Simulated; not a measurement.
# Ti5Se8Tl, PBE: a self-consistent calculation at fixed positions

Program: an electronic-structure code (development build), plane waves with its own PAW datasets. The cell is disordered. It was generated, and needn't be a real material.

## Input

Lengths are in Å, energies in eV and positions fractional. Keys for the starting density, mixing and convergence are left out.

```yaml
crystal:
  lattice:
    - [6.315104, -0.895188, -0.348752]
    - [-0.087682, 7.524942, -0.105857]
    - [-0.154427, -1.821693, 7.147036]
  atoms:
    - { symbol: Ti, position: [0.132625, 0.975432, 0.151711] }
    - { symbol: Ti, position: [0.893501, 0.59632, 0.858606] }
    - { symbol: Ti, position: [0.752518, 0.640359, 0.276005] }
    - { symbol: Ti, position: [0.204009, 0.515477, 0.168128] }
    - { symbol: Se, position: [0.922716, 0.34457, 0.405063] }
    - { symbol: Se, position: [0.257549, 0.518816, 0.643773] }
    - { symbol: Se, position: [0.928086, 0.029846, 0.512138] }
    - { symbol: Se, position: [0.370803, 0.876659, 0.442353] }
    - { symbol: Ti, position: [0.596811, 0.196286, 0.743165] }
    - { symbol: Se, position: [0.693751, 0.021102, 0.200834] }
    - { symbol: Se, position: [0.156035, 0.904343, 0.747896] }
    - { symbol: Se, position: [0.452087, 0.74361, 0.957591] }
    - { symbol: Se, position: [0.662954, 0.806343, 0.665996] }
    - { symbol: Tl, position: [0.474386, 0.305576, 0.372822] }
kpoints:
  mp_grid: { grid: [3, 3, 3], shift: [0.5, 0.5, 0.0] }
magnetization:
  spin_polarized: false
scf:
  occupations: { method: fermi_dirac }
  lower_state_search: "off"
hamiltonian:
  pseudopotentials: { kind: paw }
  xc: pbe
basis:
  ecutwfc: 420
```

## Result

- Free energy: -67689.8362 eV per cell, -4834.9883 eV per atom (its zero depends on the PAW datasets)
- Energy extrapolated to zero smearing: -67689.4844 eV per cell
- Valence electrons: 201
- k-points at the start of the run: 14
- Spin: not polarised

Electrons near each atom are the smooth valence density's integral over a sphere (radii in Å: Ti 1.40, Se 1.40, Tl 1.40). The spheres may overlap, only waves up to 11 Å⁻¹ are summed, and the values aren't ionic charges.

| Atom | Electrons |
|---|---|
| Ti 1 | 10.45 |
| Ti 2 | 10.45 |
| Ti 3 | 10.44 |
| Ti 4 | 10.41 |
| Se 5 | 14.98 |
| Se 6 | 14.94 |
| Se 7 | 14.97 |
| Se 8 | 14.95 |
| Ti 9 | 10.38 |
| Se 10 | 15.01 |
| Se 11 | 14.92 |
| Se 12 | 14.96 |
| Se 13 | 14.99 |
| Tl 14 | 11.36 |

Long-wave Fourier components of the smooth valence density, as the integral over the cell of the density times exp(-iG·r), in electrons:

| h k l | d, Å | Re | Im |
|---|---|---|---|
| 0 1 0 | 7.165 | 17.3 | 28.4 |
| 0 0 1 | 7.099 | -30.6 | -1.31 |
| 1 0 0 | 6.293 | -4.14 | 1.11 |
| 0 1 -1 | 5.900 | 13.5 | 19.9 |
| 1 -1 0 | 5.176 | -14.1 | 21.0 |
| 1 0 -1 | 4.913 | -15.4 | -1.48 |
| 1 0 1 | 4.529 | 2.82 | -7.58 |
| 0 1 1 | 4.476 | -27.4 | 17.5 |
| 1 -1 1 | 4.461 | 3.95 | -6.44 |
| 1 1 0 | 4.380 | 7.79 | -1.70 |
| 1 1 -1 | 4.163 | -1.80 | -5.30 |
| 1 -1 -1 | 3.950 | -7.25 | -11.1 |
| 0 2 -1 | 3.614 | -2.92 | -9.94 |
| 0 1 -2 | 3.588 | -8.44 | 13.1 |

This state isn't known to be the ground state.
